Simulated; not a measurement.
# Pb2O6V2, PBEsol +U: a self-consistent calculation at fixed positions

Program: an electronic-structure code (development build), plane waves with its own PAW datasets. The cell is a known structure type with other elements put in, at an estimated volume. It was generated, and needn't be a real material.

## Input

Lengths are in Å, energies in eV and positions fractional. Keys for the starting density, mixing and convergence are left out.

```yaml
crystal:
  lattice:
    - [5.80368, 0.0, 0.0]
    - [2.90184, -2.905289, -4.073415]
    - [2.90184, 2.905289, -4.073415]
  atoms:
    - { symbol: Pb, position: [0.0, 0.0, 0.0], spin: 0.0 }
    - { symbol: Pb, position: [0.5, 0.5, 0.5], spin: 0.0 }
    - { symbol: O, position: [0.01, 0.028, 0.472], spin: 0.0 }
    - { symbol: O, position: [0.51, 0.528, 0.972], spin: 0.0 }
    - { symbol: O, position: [0.49, 0.028, 0.472], spin: 0.0 }
    - { symbol: O, position: [0.99, 0.528, 0.972], spin: 0.0 }
    - { symbol: O, position: [0.0, 0.52, 0.48], spin: 0.0 }
    - { symbol: O, position: [0.5, 0.02, 0.98], spin: 0.0 }
    - { symbol: V, position: [0.25, 0.281, 0.219], spin: 2.0 }
    - { symbol: V, position: [0.75, 0.781, 0.719], spin: -2.0 }
kpoints:
  mp_grid: { grid: [4, 4, 4], shift: [0.0, 0.5, 0.5] }
magnetization:
  spin_polarized: true
scf:
  occupations: { method: fermi_dirac, width: 0.0156 }
hamiltonian:
  pseudopotentials: { kind: paw }
  xc: pbesol
  hubbard:
    projectors: all-electron-ortho-atomic
    sites: [{ species: V, l: d, u_eff: 5.42 }]
    double_counting: amf
basis:
  ecutwfc: 420
```

## Result

- Free energy: -32649.1657 eV per cell, -3264.9166 eV per atom (its zero depends on the PAW datasets)
- Energy extrapolated to zero smearing: -32649.1657 eV per cell
- Valence electrons: 90
- k-points at the start of the run: 32 (the crystal's symmetry wasn't imposed)
- Spin: collinear
- Total spin moment of the cell: about 0.0 μB

Electrons near each atom are the smooth valence density's integral over a sphere (radii in Å: Pb 1.40, O 0.95, V 1.40). The spheres may overlap, only waves up to 11 Å⁻¹ are summed, and the values aren't ionic charges. The spin moments are the program's own, from other spheres that don't overlap.

| Atom | Electrons | Spin moment, μB |
|---|---|---|
| Pb 1 | 11.70 | 0.00 |
| Pb 2 | 11.70 | 0.00 |
| O 3 | 5.56 | 0.00 |
| O 4 | 5.56 | 0.00 |
| O 5 | 5.56 | 0.00 |
| O 6 | 5.56 | 0.00 |
| O 7 | 5.57 | 0.00 |
| O 8 | 5.57 | 0.00 |
| V 9 | 12.41 | 0.55 |
| V 10 | 12.41 | -0.55 |

Long-wave Fourier components of the smooth valence density, as its integral over the cell times exp(-iG·r), in electrons:

| h k l | d, Å | Re | Im |
|---|---|---|---|
| 1 0 1 | 4.106 | -10.5 | -3.76 |
| 1 1 0 | 4.106 | -10.5 | 3.76 |
| 0 1 1 | 4.073 | -10.8 | 0.00 |
| 0 1 -1 | 2.905 | 21.0 | -2.14 |
| 2 1 1 | 2.902 | 21.6 | 0.00 |
| 1 0 -1 | 2.892 | 21.3 | -0.89 |
| 1 1 2 | 2.892 | 21.4 | 0.90 |
| 1 2 1 | 2.892 | 21.3 | -0.89 |
| 1 -1 0 | 2.892 | 21.3 | 0.88 |
| 1 0 2 | 2.475 | -0.01 | 0.03 |
| 2 0 1 | 2.474 | 0.02 | -0.09 |
| 2 1 0 | 2.474 | -0.02 | -0.09 |
| 2 1 2 | 2.474 | -0.01 | 0.04 |
| 2 2 1 | 2.474 | 0.01 | 0.07 |

This state isn't known to be the ground state.
